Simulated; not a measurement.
# TiP, PBE +U: a self-consistent calculation at fixed positions

Program: an electronic-structure code (development build), plane waves with its own PAW datasets. The cell is a known structure type with other elements put in, at an estimated volume. It was generated, and needn't be a real material.

## Input

Lengths are in Å, energies in eV and positions fractional. Keys for the starting density, mixing and convergence are left out.

```yaml
crystal:
  lattice:
    - [0.0, 2.57699857, 2.57699857]
    - [2.57699857, 0.0, 2.57699857]
    - [2.57699857, 2.57699857, 0.0]
  symmetry: { detect: false, time_reversal: true }
  atoms:
    - { symbol: Ti, position: [0.0, 0.0, 0.0], spin: 1.0 }
    - { symbol: P, position: [0.5, 0.5, 0.5] }
kpoints:
  mp_grid: { grid: [6, 6, 6], shift: [0.0, 0.0, 0.0] }
magnetization:
  spin_polarized: true
scf:
  occupations: { method: fermi_dirac, width: 0.0114 }
  lower_state_search: "off"
hamiltonian:
  pseudopotentials: { kind: paw }
  xc: pbe
  hubbard:
    projectors: all-electron-ortho-atomic
    sites: [{ l: d, u_eff: 5.65, site: 0 }]
basis:
  ecutwfc: 420
```

## Result

- Free energy: -3252.8747 eV per cell, -1626.4374 eV per atom (its zero depends on the PAW datasets)
- Energy extrapolated to zero smearing: -3252.8747 eV per cell
- Valence electrons: 17
- k-points at the start of the run: 112
- Spin: collinear
- Total spin moment of the cell: about 1.0 μB

Electrons near each atom are the smooth valence density's integral over a sphere (radii in Å: Ti 1.40, P 1.39). The spheres may overlap, only waves up to 11 Å⁻¹ are summed, and the values aren't ionic charges. The spin moments are the program's own, from other spheres that don't overlap.

| Atom | Electrons | Spin moment, μB |
|---|---|---|
| Ti 1 | 10.79 | 0.94 |
| P 2 | 4.83 | -0.09 |

Eigenvalues of the Hubbard occupation matrices (spin up; spin down):

- Ti 1 3d: 0.08 0.10 0.30 0.41 0.98; 0.05 0.07 0.07 0.25 0.26

Long-wave Fourier components of the smooth valence density, as the integral over the cell of the density times exp(-iG·r), in electrons:

| h k l | d, Å | Re | Im |
|---|---|---|---|
| 0 1 0 | 2.976 | 5.38 | 0.00 |
| 1 0 0 | 2.976 | 5.29 | 0.00 |
| 1 1 1 | 2.976 | 5.38 | 0.00 |
| 0 0 1 | 2.976 | 5.29 | 0.00 |
| 0 1 1 | 2.577 | 7.62 | 0.00 |
| 1 0 1 | 2.577 | 7.50 | 0.00 |
| 1 1 0 | 2.577 | 7.62 | 0.00 |
| 1 -1 0 | 1.822 | 4.33 | 0.00 |
| 1 2 1 | 1.822 | 4.51 | 0.00 |
| 2 1 1 | 1.822 | 4.33 | 0.00 |
| 0 1 -1 | 1.822 | 4.33 | 0.00 |
| 1 0 -1 | 1.822 | 4.13 | 0.00 |
| 1 1 2 | 1.822 | 4.33 | 0.00 |
| 0 2 1 | 1.554 | 3.57 | 0.00 |

This state isn't known to be the ground state.
